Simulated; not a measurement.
# LaPb3, a composed functional: a self-consistent calculation at fixed positions

Program: an electronic-structure code (development build), plane waves with its own PAW datasets. The cell is a known structure type with other elements put in, at an estimated volume. It was generated, and needn't be a real material.

## Input

Lengths are in Å, energies in eV and positions fractional. Keys for the starting density, mixing and convergence are left out.

```yaml
crystal:
  lattice:
    - [4.840215, 0.0, 0.0]
    - [0.0, 4.840215, 0.0]
    - [0.0, 0.0, 4.840215]
  atoms:
    - { symbol: La, position: [0.0, 0.0, 0.0] }
    - { symbol: Pb, position: [0.0, 0.5, 0.5] }
    - { symbol: Pb, position: [0.5, 0.0, 0.5] }
    - { symbol: Pb, position: [0.5, 0.5, 0.0] }
kpoints:
  mp_grid: { grid: [4, 4, 4], shift: [0.5, 0.5, 0.5] }
magnetization:
  spin_polarized: false
scf:
  occupations: { method: methfessel_paxton, width: 0.0217 }
  lower_state_search: "off"
hamiltonian:
  pseudopotentials: { kind: paw }
  xc:
    exchange: { pbe: { weight: 1.0, kappa: 1.261, mu: 0.1407 } }
    correlation: pbesol
basis:
  ecutwfc: 420
```

## Result

- Free energy: -41556.8477 eV per cell, -10389.2119 eV per atom (its zero depends on the PAW datasets)
- Energy extrapolated to zero smearing: -41556.8477 eV per cell
- Valence electrons: 53
- k-points at the start of the run: 4
- Spin: not polarised

Electrons near each atom are the smooth valence density's integral over a sphere (radii in Å: La 1.40, Pb 1.40). The spheres may overlap, only waves up to 11 Å⁻¹ are summed, and the values aren't ionic charges.

| Atom | Electrons |
|---|---|
| La 1 | 8.25 |
| Pb 2 | 12.08 |
| Pb 3 | 12.08 |
| Pb 4 | 12.08 |

Long-wave Fourier components of the smooth valence density, as its integral over the cell times exp(-iG·r), in electrons:

| h k l | d, Å | Re | Im |
|---|---|---|---|
| 0 0 1 | 4.840 | -3.57 | 0.00 |
| 0 1 0 | 4.840 | -3.57 | 0.00 |
| 1 0 0 | 4.840 | -3.57 | 0.00 |
| 0 1 1 | 3.422 | -3.67 | 0.00 |
| 0 1 -1 | 3.422 | -3.67 | 0.00 |
| 1 0 1 | 3.422 | -3.67 | 0.00 |
| 1 0 -1 | 3.422 | -3.67 | 0.00 |
| 1 1 0 | 3.422 | -3.67 | 0.00 |
| 1 -1 0 | 3.422 | -3.67 | 0.00 |
| 1 1 1 | 2.795 | 24.2 | 0.00 |
| 1 1 -1 | 2.795 | 24.2 | 0.00 |
| 1 -1 1 | 2.795 | 24.2 | 0.00 |
| 1 -1 -1 | 2.795 | 24.2 | 0.00 |
| 0 0 2 | 2.420 | 19.7 | 0.00 |

This state isn't known to be the ground state.
